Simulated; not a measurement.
# Co12B4, PBE: a self-consistent calculation at fixed positions

Program: an electronic-structure code (development build), plane waves with its own PAW datasets. The cell matches entry 1008999 of the Crystallography Open Database, at 1.012 times its volume per atom.

## Input

Lengths are in Å, energies in eV and positions fractional. Keys for the starting density, mixing and convergence are left out.

```yaml
crystal:
  lattice:
    - [5.242219, 0.0, 0.0]
    - [0.0, 6.657949, 0.0]
    - [0.0, 0.0, 4.425915]
  atoms:
    - { symbol: Co, position: [0.186, 0.063, 0.328] }
    - { symbol: Co, position: [0.314, 0.937, 0.828] }
    - { symbol: Co, position: [0.686, 0.437, 0.172] }
    - { symbol: Co, position: [0.814, 0.563, 0.672] }
    - { symbol: Co, position: [0.814, 0.937, 0.672] }
    - { symbol: Co, position: [0.686, 0.063, 0.172] }
    - { symbol: Co, position: [0.314, 0.563, 0.828] }
    - { symbol: Co, position: [0.186, 0.437, 0.328] }
    - { symbol: Co, position: [0.036, 0.25, 0.852] }
    - { symbol: Co, position: [0.464, 0.75, 0.352] }
    - { symbol: Co, position: [0.536, 0.25, 0.648] }
    - { symbol: Co, position: [0.964, 0.75, 0.148] }
    - { symbol: B, position: [0.89, 0.25, 0.45] }
    - { symbol: B, position: [0.61, 0.75, 0.95] }
    - { symbol: B, position: [0.39, 0.25, 0.05] }
    - { symbol: B, position: [0.11, 0.75, 0.55] }
kpoints:
  mp_grid: { grid: [4, 3, 4], shift: [0.0, 0.0, 0.0] }
magnetization:
  spin_polarized: false
scf:
  occupations: { method: fermi_dirac }
  lower_state_search: "off"
hamiltonian:
  pseudopotentials: { kind: paw }
  xc: pbe
basis:
  ecutwfc: 420
```

## Result

- Free energy: -62138.9286 eV per cell, -3883.6830 eV per atom (its zero depends on the PAW datasets)
- Energy extrapolated to zero smearing: -62138.3945 eV per cell
- Valence electrons: 216
- k-points at the start of the run: 18
- Spin: not polarised

Electrons near each atom are the smooth valence density's integral over a sphere (radii in Å: Co 1.39, B 1.15). The spheres may overlap, only waves up to 11 Å⁻¹ are summed, and the values aren't ionic charges.

| Atom | Electrons |
|---|---|
| Co 1 | 17.19 |
| Co 2 | 17.19 |
| Co 3 | 17.19 |
| Co 4 | 17.19 |
| Co 5 | 17.19 |
| Co 6 | 17.19 |
| Co 7 | 17.19 |
| Co 8 | 17.19 |
| Co 9 | 17.19 |
| Co 10 | 17.19 |
| Co 11 | 17.19 |
| Co 12 | 17.19 |
| B 13 | 3.32 |
| B 14 | 3.32 |
| B 15 | 3.32 |
| B 16 | 3.32 |

Long-wave Fourier components of the smooth valence density, as its integral over the cell times exp(-iG·r), in electrons:

| h k l | d, Å | Re | Im |
|---|---|---|---|
| 0 1 1 | 3.686 | 4.48 | 0.00 |
| 0 1 -1 | 3.686 | -4.48 | 0.00 |
| 1 0 1 | 3.382 | 6.60 | 0.00 |
| 1 0 -1 | 3.382 | 6.60 | 0.00 |
| 0 2 0 | 3.329 | 15.0 | 0.00 |
| 1 1 1 | 3.015 | 6.72 | 0.00 |
| 1 1 -1 | 3.015 | 6.72 | 0.00 |
| 1 -1 1 | 3.015 | -6.72 | 0.00 |
| 1 -1 -1 | 3.015 | -6.72 | 0.00 |
| 2 0 0 | 2.621 | -21.9 | 0.00 |
| 2 1 0 | 2.439 | -40.6 | 0.00 |
| 2 -1 0 | 2.439 | 40.6 | 0.00 |
| 1 2 1 | 2.372 | -34.1 | 0.00 |
| 1 2 -1 | 2.372 | -34.1 | 0.00 |

This state isn't known to be the ground state.
